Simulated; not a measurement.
# ScMn4Al8, PBE: a self-consistent calculation at fixed positions

Program: an electronic-structure code (development build), plane waves with its own PAW datasets. The cell is strained, with displaced atoms. It was generated, and needn't be a real material.

## Input

Lengths are in Å, energies in eV and positions fractional. Keys for the starting density, mixing and convergence are left out.

```yaml
crystal:
  lattice:
    - [0.076608, 0.061864, 5.207357]
    - [4.572866, -4.382788, 2.616453]
    - [4.560668, 4.447198, -2.483701]
  atoms:
    - { symbol: Sc, position: [0.952026, 0.041806, 0.998696] }
    - { symbol: Mn, position: [0.499588, 0.997355, 0.499421] }
    - { symbol: Mn, position: [0.483006, 0.488652, 0.01299] }
    - { symbol: Mn, position: [0.040182, 0.966377, 0.520424] }
    - { symbol: Mn, position: [0.994892, 0.51151, 0.004222] }
    - { symbol: Al, position: [0.45606, 0.771738, 0.778214] }
    - { symbol: Al, position: [0.25944, 0.214699, 0.775807] }
    - { symbol: Al, position: [0.478459, 0.22989, 0.216879] }
    - { symbol: Al, position: [0.735852, 0.783058, 0.229411] }
    - { symbol: Al, position: [0.051503, 0.324833, 0.3848] }
    - { symbol: Al, position: [0.342529, 0.646456, 0.332607] }
    - { symbol: Al, position: [0.993443, 0.639488, 0.652274] }
    - { symbol: Al, position: [0.668613, 0.328211, 0.659394] }
kpoints:
  mp_grid: { grid: [4, 3, 3], shift: [0.0, 0.5, 0.0] }
magnetization:
  spin_polarized: false
scf:
  occupations: { method: fermi_dirac }
  lower_state_search: "off"
hamiltonian:
  pseudopotentials: { kind: paw }
  xc: pbe
basis:
  ecutwfc: 420
```

## Result

- Free energy: -22033.0220 eV per cell, -1694.8478 eV per atom (its zero depends on the PAW datasets)
- Energy extrapolated to zero smearing: -22032.8352 eV per cell
- Valence electrons: 95
- k-points at the start of the run: 19
- Spin: not polarised

Electrons near each atom are the smooth valence density's integral over a sphere (radii in Å: Sc 1.40, Mn 1.40, Al 1.40). The spheres may overlap, only waves up to 11 Å⁻¹ are summed, and the values aren't ionic charges.

| Atom | Electrons |
|---|---|
| Sc 1 | 9.36 |
| Mn 2 | 14.64 |
| Mn 3 | 14.64 |
| Mn 4 | 14.71 |
| Mn 5 | 14.61 |
| Al 6 | 2.32 |
| Al 7 | 2.30 |
| Al 8 | 2.31 |
| Al 9 | 2.20 |
| Al 10 | 2.19 |
| Al 11 | 2.15 |
| Al 12 | 2.17 |
| Al 13 | 2.10 |

Long-wave Fourier components of the smooth valence density, as its integral over the cell times exp(-iG·r), in electrons:

| h k l | d, Å | Re | Im |
|---|---|---|---|
| 0 0 1 | 6.413 | 5.94 | 0.59 |
| 0 1 0 | 6.326 | 5.75 | 0.22 |
| 1 1 0 | 4.579 | 5.89 | 2.44 |
| 0 1 1 | 4.565 | -40.3 | -1.77 |
| 1 0 0 | 4.538 | 5.85 | -2.71 |
| 1 0 -1 | 4.466 | 5.91 | 1.95 |
| 1 1 -1 | 4.446 | 5.55 | 2.42 |
| 0 1 -1 | 4.445 | -39.9 | -7.51 |
| 1 1 1 | 3.272 | 7.48 | 4.57 |
| 1 0 1 | 3.234 | 6.62 | 6.36 |
| 1 2 0 | 3.214 | 6.40 | -3.81 |
| 0 0 2 | 3.207 | 46.2 | -4.96 |
| 1 -1 0 | 3.172 | 4.37 | -1.81 |
| 1 -1 -1 | 3.168 | 5.98 | 7.20 |

This state isn't known to be the ground state.
